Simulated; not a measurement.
# O6PrCs2Na, r2SCAN +U: a self-consistent calculation at fixed positions

Program: an electronic-structure code (development build), plane waves with its own PAW datasets. The cell is a known structure type with other elements put in, then strained and with its atoms displaced. It was generated, and needn't be a real material.

## Input

Lengths are in Å, energies in eV and positions fractional. Keys for the starting density, mixing and convergence are left out.

```yaml
crystal:
  lattice:
    - [-2.4e-05, 4.474116, 4.474158]
    - [4.474088, -3.7e-05, 4.474171]
    - [4.473998, 4.474038, 5.4e-05]
  atoms:
    - { symbol: O, position: [0.751058, 0.282042, 0.26014] }
    - { symbol: O, position: [0.236459, 0.760198, 0.269905] }
    - { symbol: O, position: [0.214586, 0.75829, 0.755424] }
    - { symbol: O, position: [0.762757, 0.222454, 0.778885] }
    - { symbol: O, position: [0.158534, 0.284199, 0.783427] }
    - { symbol: O, position: [0.785821, 0.706129, 0.276711] }
    - { symbol: Pr, position: [0.950613, 0.026506, 0.045836] }
    - { symbol: Cs, position: [0.29981, 0.234092, 0.259298] }
    - { symbol: Cs, position: [0.693197, 0.756908, 0.755981] }
    - { symbol: Na, position: [0.477859, 0.4984, 0.491373] }
kpoints:
  mp_grid: { grid: [4, 4, 4], shift: [0.0, 0.0, 0.0] }
magnetization:
  spin_polarized: false
scf:
  occupations: { method: fermi_dirac }
hamiltonian:
  pseudopotentials: { kind: paw }
  xc: r2scan
  hubbard:
    projectors: all-electron-ortho-atomic
    sites: [{ species: Pr, l: f, u_eff: 7.23 }]
basis:
  ecutwfc: 500
```

## Result

- Free energy: -23210.8282 eV per cell, -2321.0828 eV per atom (its zero depends on the PAW datasets)
- Energy extrapolated to zero smearing: -23210.5589 eV per cell
- Valence electrons: 76
- k-points at the start of the run: 36
- Spin: not polarised

Electrons near each atom are the smooth valence density's integral over a sphere (radii in Å: O 0.95, Pr 1.40, Cs 1.40, Na 1.40). The spheres may overlap, only waves up to 11 Å⁻¹ are summed, and the values aren't ionic charges.

| Atom | Electrons |
|---|---|
| O 1 | 5.54 |
| O 2 | 5.44 |
| O 3 | 5.35 |
| O 4 | 5.51 |
| O 5 | 5.49 |
| O 6 | 5.43 |
| Pr 7 | 10.74 |
| Cs 8 | 6.71 |
| Cs 9 | 6.71 |
| Na 10 | 8.70 |

Eigenvalues of the Hubbard occupation matrices (for one spin):

- Pr 7 4f: 0.00 0.03 0.03 0.03 0.06 0.08 0.65

Long-wave Fourier components of the smooth valence density, as its integral over the cell times exp(-iG·r), in electrons:

| h k l | d, Å | Re | Im |
|---|---|---|---|
| 0 1 0 | 5.166 | -0.18 | -1.50 |
| 1 0 0 | 5.166 | 3.49 | 2.55 |
| 1 1 1 | 5.166 | 3.73 | -2.76 |
| 0 0 1 | 5.166 | 1.20 | -3.15 |
| 1 1 0 | 4.474 | 16.4 | 0.04 |
| 1 0 1 | 4.474 | 15.8 | 4.02 |
| 0 1 1 | 4.474 | 14.8 | -3.77 |
| 2 1 1 | 3.164 | 9.39 | 3.10 |
| 1 -1 0 | 3.164 | 7.30 | 2.97 |
| 1 2 1 | 3.164 | 9.96 | 0.74 |
| 0 1 -1 | 3.164 | 10.7 | -3.69 |
| 1 0 -1 | 3.164 | 10.1 | 1.33 |
| 1 1 2 | 3.164 | 9.35 | 0.77 |
| 2 2 1 | 2.698 | -9.59 | -2.64 |

This state isn't known to be the ground state.
